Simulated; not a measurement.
# Te4Se2La2, r2SCAN: a self-consistent calculation at fixed positions

Program: an electronic-structure code (development build), plane waves with its own PAW datasets. The cell is strained, with displaced atoms. It was generated, and needn't be a real material.

## Input

Lengths are in Å, energies in eV and positions fractional. Keys for the starting density, mixing and convergence are left out.

```yaml
crystal:
  lattice:
    - [4.314147, -0.013458, -0.082959]
    - [2.196866, -12.800228, 0.141139]
    - [0.08319, 0.061936, -4.333745]
  atoms:
    - { symbol: Te, position: [0.949439, 0.139, 0.726445] }
    - { symbol: Te, position: [0.042299, 0.856119, 0.274603] }
    - { symbol: Te, position: [0.592305, 0.846087, 0.747549] }
    - { symbol: Te, position: [0.430381, 0.150431, 0.284229] }
    - { symbol: Se, position: [0.258725, 0.404595, 0.782124] }
    - { symbol: Se, position: [0.70017, 0.595233, 0.252988] }
    - { symbol: La, position: [0.189272, 0.633436, 0.770011] }
    - { symbol: La, position: [0.807827, 0.34766, 0.207986] }
kpoints:
  mp_grid: { grid: [4, 2, 4], shift: [0.0, 0.0, 0.5] }
magnetization:
  spin_polarized: false
scf:
  occupations: { method: fermi_dirac }
  lower_state_search: "off"
hamiltonian:
  pseudopotentials: { kind: paw }
  xc: r2scan
basis:
  ecutwfc: 500
```

## Result

- Free energy: -51475.5433 eV per cell, -6434.4429 eV per atom (its zero depends on the PAW datasets)
- Energy extrapolated to zero smearing: -51475.5110 eV per cell
- Valence electrons: 118
- k-points at the start of the run: 16
- Spin: not polarised

Electrons near each atom are the smooth valence density's integral over a sphere (radii in Å: Te 1.40, Se 1.40, La 1.40). The spheres may overlap, only waves up to 11 Å⁻¹ are summed, and the values aren't ionic charges.

| Atom | Electrons |
|---|---|
| Te 1 | 14.09 |
| Te 2 | 14.06 |
| Te 3 | 14.08 |
| Te 4 | 14.11 |
| Se 5 | 15.18 |
| Se 6 | 15.14 |
| La 7 | 8.13 |
| La 8 | 8.15 |

Long-wave Fourier components of the smooth valence density, as the integral over the cell of the density times exp(-iG·r), in electrons:

| h k l | d, Å | Re | Im |
|---|---|---|---|
| 0 1 0 | 12.789 | -1.29 | -0.28 |
| 0 2 0 | 6.395 | -8.09 | -0.82 |
| 0 0 1 | 4.330 | -1.42 | 0.16 |
| 0 3 0 | 4.263 | -27.0 | 0.31 |
| 1 1 0 | 4.257 | -6.01 | 1.17 |
| 1 0 0 | 4.247 | 1.82 | 1.51 |
| 0 1 -1 | 4.138 | -11.4 | -0.39 |
| 0 1 1 | 4.066 | -2.75 | -0.76 |
| 1 2 0 | 3.859 | 8.36 | 1.66 |
| 1 -1 0 | 3.837 | 13.1 | 3.10 |
| 0 2 -1 | 3.634 | 13.6 | 3.98 |
| 0 2 1 | 3.538 | -10.2 | 6.16 |
| 1 3 0 | 3.308 | -16.7 | -3.40 |
| 1 -2 0 | 3.285 | -9.69 | -5.14 |

This state isn't known to be the ground state.
